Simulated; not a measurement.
# O8La4Au, a composed functional: a self-consistent calculation at fixed positions

Program: an electronic-structure code (development build), plane waves with its own PAW datasets. The cell is a crystal's, with a point defect. It was generated, and needn't be a real material.

## Input

Lengths are in Å, energies in eV and positions fractional. Keys for the starting density, mixing and convergence are left out.

```yaml
crystal:
  lattice:
    - [-5.801956, 0.081948, -0.025698]
    - [0.081862, -5.840188, -0.020664]
    - [-0.013162, 2.942447, 6.311039]
  atoms:
    - { symbol: O, position: [0.7475, 0.74572, 0.995978] }
    - { symbol: O, position: [0.247318, 0.244385, 0.003613] }
    - { symbol: O, position: [0.752203, 0.242595, 0.000678] }
    - { symbol: O, position: [0.257569, 0.748757, 0.992664] }
    - { symbol: La, position: [0.994998, 0.148211, 0.300712] }
    - { symbol: La, position: [0.996103, 0.850363, 0.702149] }
    - { symbol: La, position: [0.496784, 0.352043, 0.70004] }
    - { symbol: La, position: [0.499521, 0.655967, 0.304352] }
    - { symbol: Au, position: [0.508008, 0.999714, 0.001112] }
    - { symbol: O, position: [0.739231, 0.003694, 0.502146] }
    - { symbol: O, position: [0.257226, 0.500204, 0.503631] }
    - { symbol: O, position: [0.243162, 0.005221, 0.50078] }
    - { symbol: O, position: [0.752471, 0.503681, 0.502198] }
kpoints:
  mp_grid: { grid: [3, 4, 3], shift: [0.0, 0.0, 0.0] }
magnetization:
  spin_polarized: false
scf:
  occupations: { method: fermi_dirac }
  lower_state_search: "off"
hamiltonian:
  pseudopotentials: { kind: paw }
  xc: { exchange: r2scan, correlation: pbesol }
total_charge: -1
basis:
  ecutwfc: 500
```

## Result

- Free energy: -42844.5571 eV per cell, -3295.7352 eV per atom (its zero depends on the PAW datasets)
- Energy extrapolated to zero smearing: -42844.5571 eV per cell
- Valence electrons: 112
- k-points at the start of the run: 19
- Spin: not polarised

Electrons near each atom are the smooth valence density's integral over a sphere (radii in Å: O 0.95, La 1.40, Au 1.40). The spheres may overlap, only waves up to 11 Å⁻¹ are summed, and the values aren't ionic charges.

| Atom | Electrons |
|---|---|
| O 1 | 5.65 |
| O 2 | 5.62 |
| O 3 | 5.68 |
| O 4 | 5.66 |
| La 5 | 8.21 |
| La 6 | 8.21 |
| La 7 | 8.23 |
| La 8 | 8.22 |
| Au 9 | 18.26 |
| O 10 | 5.77 |
| O 11 | 5.76 |
| O 12 | 5.77 |
| O 13 | 5.77 |

Long-wave Fourier components of the smooth valence density, as its integral over the cell times exp(-iG·r), in electrons:

| h k l | d, Å | Re | Im |
|---|---|---|---|
| 0 0 1 | 6.300 | 6.21 | 0.59 |
| 1 0 0 | 5.800 | -16.8 | 1.06 |
| 0 1 -1 | 5.312 | 16.7 | 0.66 |
| 0 1 0 | 5.283 | 16.3 | 0.10 |
| 1 0 -1 | 4.286 | -14.4 | 0.62 |
| 1 0 1 | 4.248 | -14.0 | 0.73 |
| 1 -1 0 | 3.964 | -0.03 | 1.58 |
| 1 -1 1 | 3.961 | -0.59 | 1.36 |
| 1 1 -1 | 3.875 | -0.11 | 0.12 |
| 1 1 0 | 3.850 | -0.62 | 0.28 |
| 0 1 -2 | 3.421 | 14.0 | -0.31 |
| 0 1 1 | 3.398 | 12.5 | -0.34 |
| 0 0 2 | 3.150 | 35.9 | 0.03 |
| 1 -1 -1 | 2.963 | -26.6 | 0.46 |

This state isn't known to be the ground state.
